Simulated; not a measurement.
# Ba2As2Zn2Sb2, PBEsol: a self-consistent calculation at fixed positions

Program: an electronic-structure code (development build), plane waves with its own PAW datasets. The cell is a known structure type with other elements put in, at an estimated volume. It was generated, and needn't be a real material.

## Input

Lengths are in Å, energies in eV and positions fractional. Keys for the starting density, mixing and convergence are left out.

```yaml
crystal:
  lattice:
    - [4.655274, 0.0, 0.0]
    - [0.0, 4.655274, 0.0]
    - [0.0, 0.0, 10.256854]
  atoms:
    - { symbol: Ba, position: [0.75, 0.75, 0.35079] }
    - { symbol: Ba, position: [0.25, 0.25, 0.64921] }
    - { symbol: As, position: [0.25, 0.75, 0.5] }
    - { symbol: As, position: [0.75, 0.25, 0.5] }
    - { symbol: Zn, position: [0.25, 0.75, 0.0] }
    - { symbol: Zn, position: [0.75, 0.25, 0.0] }
    - { symbol: Sb, position: [0.25, 0.25, 0.16604] }
    - { symbol: Sb, position: [0.75, 0.75, 0.83396] }
kpoints:
  mp_grid: { grid: [4, 4, 2], shift: [0.0, 0.0, 0.0] }
magnetization:
  spin_polarized: false
scf:
  occupations: { method: cold, width: 0.0608 }
  lower_state_search: "off"
hamiltonian:
  pseudopotentials: { kind: paw }
  xc: pbesol
basis:
  ecutwfc: 420
```

## Result

- Free energy: -40729.4161 eV per cell, -5091.1770 eV per atom (its zero depends on the PAW datasets)
- Energy extrapolated to zero smearing: -40729.4158 eV per cell
- Valence electrons: 104
- k-points at the start of the run: 12
- Spin: not polarised

Electrons near each atom are the smooth valence density's integral over a sphere (radii in Å: Ba 1.40, As 1.40, Zn 1.40, Sb 1.40). The spheres may overlap, only waves up to 11 Å⁻¹ are summed, and the values aren't ionic charges.

| Atom | Electrons |
|---|---|
| Ba 1 | 7.60 |
| Ba 2 | 7.60 |
| As 3 | 14.14 |
| As 4 | 14.14 |
| Zn 5 | 11.01 |
| Zn 6 | 11.01 |
| Sb 7 | 13.02 |
| Sb 8 | 13.02 |

Long-wave Fourier components of the smooth valence density, as its integral over the cell times exp(-iG·r), in electrons:

| h k l | d, Å | Re | Im |
|---|---|---|---|
| 0 0 1 | 10.257 | -2.10 | 0.00 |
| 0 0 2 | 5.128 | 30.7 | 0.00 |
| 0 1 1 | 4.239 | -10.4 | 0.00 |
| 0 1 -1 | 4.239 | 10.4 | 0.00 |
| 1 0 1 | 4.239 | -10.4 | 0.00 |
| 1 0 -1 | 4.239 | 10.4 | 0.00 |
| 0 1 2 | 3.447 | -25.4 | 0.00 |
| 0 1 -2 | 3.447 | 25.4 | 0.00 |
| 1 0 2 | 3.447 | -25.4 | 0.00 |
| 1 0 -2 | 3.447 | 25.4 | 0.00 |
| 0 0 3 | 3.419 | -15.2 | 0.00 |
| 1 1 0 | 3.292 | 11.9 | 0.00 |
| 1 -1 0 | 3.292 | -11.9 | 0.00 |
| 1 1 1 | 3.134 | -8.35 | 0.00 |

This state isn't known to be the ground state.
